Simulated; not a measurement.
# Nd2O4Rb2, r2SCAN: a self-consistent calculation at fixed positions

Program: an electronic-structure code (development build), plane waves with its own PAW datasets. The cell is a known structure type with other elements put in, at an estimated volume. It was generated, and needn't be a real material.

## Input

Lengths are in Å, energies in eV and positions fractional. Keys for the starting density, mixing and convergence are left out.

```yaml
crystal:
  lattice:
    - [3.534103, 0.0, 0.0]
    - [-3.534104, 2.040416, 13.002212]
    - [1.767052, -3.060625, 0.0]
  atoms:
    - { symbol: Nd, position: [0.5, 0.25, 0.5], spin: 3.0 }
    - { symbol: Nd, position: [0.5, 0.75, 0.5], spin: 3.0 }
    - { symbol: O, position: [0.22, 0.33, 0.22] }
    - { symbol: O, position: [0.22, 0.83, 0.22] }
    - { symbol: O, position: [0.78, 0.17, 0.78] }
    - { symbol: O, position: [0.78, 0.67, 0.78] }
    - { symbol: Rb, position: [0.0, 0.0, 0.0] }
    - { symbol: Rb, position: [0.0, 0.5, 0.0] }
kpoints:
  mp_grid: { grid: [6, 2, 6], shift: [0.0, 0.0, 0.0] }
magnetization:
  spin_polarized: true
scf:
  occupations: { method: fermi_dirac, width: 0.0952 }
hamiltonian:
  pseudopotentials: { kind: paw }
  xc: r2scan
basis:
  ecutwfc: 500
```

## Result

- Free energy: -23532.4128 eV per cell, -2941.5516 eV per atom (its zero depends on the PAW datasets)
- Energy extrapolated to zero smearing: -23532.4124 eV per cell
- Valence electrons: 70
- k-points at the start of the run: 26
- Spin: collinear
- Total spin moment of the cell: about 6.0 μB

Electrons near each atom are the smooth valence density's integral over a sphere (radii in Å: Nd 1.40, O 0.95, Rb 1.40). The spheres may overlap, only waves up to 11 Å⁻¹ are summed, and the values aren't ionic charges. The spin moments are the program's own, from other spheres that don't overlap.

| Atom | Electrons | Spin moment, μB |
|---|---|---|
| Nd 1 | 11.81 | 2.88 |
| Nd 2 | 11.81 | 2.88 |
| O 3 | 5.73 | -0.03 |
| O 4 | 5.73 | -0.03 |
| O 5 | 5.73 | -0.03 |
| O 6 | 5.73 | -0.03 |
| Rb 7 | 7.51 | 0.00 |
| Rb 8 | 7.51 | 0.00 |

Long-wave Fourier components of the smooth valence density, as its integral over the cell times exp(-iG·r), in electrons:

| h k l | d, Å | Re | Im |
|---|---|---|---|
| 0 2 0 | 6.501 | -21.0 | 0.00 |
| 0 4 0 | 3.251 | 15.2 | 0.00 |
| 0 0 1 | 3.024 | -1.39 | 0.00 |
| 1 0 0 | 3.024 | -1.39 | 0.00 |
| 1 -2 1 | 3.024 | -1.39 | 0.00 |
| 0 2 -1 | 2.920 | 3.95 | 0.00 |
| 1 0 1 | 2.920 | 3.95 | 0.00 |
| 1 -2 0 | 2.920 | 3.95 | 0.00 |
| 1 2 0 | 2.592 | 29.7 | 0.00 |
| 0 2 1 | 2.592 | 29.7 | 0.00 |
| 1 -4 1 | 2.592 | 29.7 | 0.00 |
| 0 4 -1 | 2.408 | 8.58 | 0.00 |
| 1 2 1 | 2.408 | 8.58 | 0.00 |
| 1 -4 0 | 2.408 | 8.58 | 0.00 |

This state isn't known to be the ground state. An open f shell has many self-consistent states, and a run often ends in a higher one.
